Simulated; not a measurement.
# Tb2As2, PBE: a self-consistent calculation at fixed positions

Program: an electronic-structure code (development build), plane waves with its own PAW datasets. The cell matches entry 9008733 of the Crystallography Open Database, at 1.007 times its volume per atom.

## Input

Lengths are in Å, energies in eV and positions fractional. Keys for the starting density, mixing and convergence are left out.

```yaml
crystal:
  lattice:
    - [0.0, 2.920253, 2.920253]
    - [5.840506, 0.0, 5.840506]
    - [2.920253, 2.920253, 0.0]
  atoms:
    - { symbol: Tb, position: [0.5, 0.25, 0.5] }
    - { symbol: Tb, position: [0.5, 0.75, 0.5] }
    - { symbol: As, position: [0.0, 0.0, 0.0] }
    - { symbol: As, position: [0.0, 0.5, 0.0] }
kpoints:
  mp_grid: { grid: [5, 3, 5], shift: [0.0, 0.0, 0.0] }
magnetization:
  spin_polarized: true
  magnetic_field: 60.69
scf:
  occupations: { method: fermi_dirac }
hamiltonian:
  pseudopotentials: { kind: paw }
  xc: pbe
basis:
  ecutwfc: 420
```

## Result

- Free energy: -29605.8268 eV per cell, -7401.4567 eV per atom (its zero depends on the PAW datasets)
- Energy extrapolated to zero smearing: -29605.6854 eV per cell
- Valence electrons: 68
- k-points at the start of the run: 24
- Spin: collinear
- Total spin moment of the cell: about 11.9 μB

Electrons near each atom are the smooth valence density's integral over a sphere (radii in Å: Tb 1.40, As 1.40). The spheres may overlap, only waves up to 11 Å⁻¹ are summed, and the values aren't ionic charges. The spin moments are the program's own, from other spheres that don't overlap.

| Atom | Electrons | Spin moment, μB |
|---|---|---|
| Tb 1 | 16.74 | 5.90 |
| Tb 2 | 16.74 | 5.90 |
| As 3 | 14.25 | -0.01 |
| As 4 | 14.25 | -0.01 |

Long-wave Fourier components of the smooth valence density, as its integral over the cell times exp(-iG·r), in electrons:

| h k l | d, Å | Re | Im |
|---|---|---|---|
| 1 2 1 | 3.372 | -3.21 | 0.00 |
| 0 0 1 | 3.372 | -3.21 | 0.00 |
| 0 2 0 | 3.372 | -3.21 | 0.00 |
| 1 0 0 | 3.372 | -3.21 | 0.00 |
| 0 2 1 | 2.920 | 42.4 | 0.00 |
| 1 0 1 | 2.920 | 42.4 | 0.00 |
| 1 2 0 | 2.920 | 42.4 | 0.00 |
| 0 2 -1 | 2.065 | 30.6 | 0.00 |
| 1 0 -1 | 2.065 | 30.6 | 0.00 |
| 1 2 2 | 2.065 | 30.6 | 0.00 |
| 1 4 1 | 2.065 | 30.6 | 0.00 |
| 1 -2 0 | 2.065 | 30.6 | 0.00 |
| 2 2 1 | 2.065 | 30.6 | 0.00 |
| 0 4 1 | 1.761 | -0.33 | 0.00 |

This state isn't known to be the ground state. An open f shell has many self-consistent states, and a run often ends in a higher one.
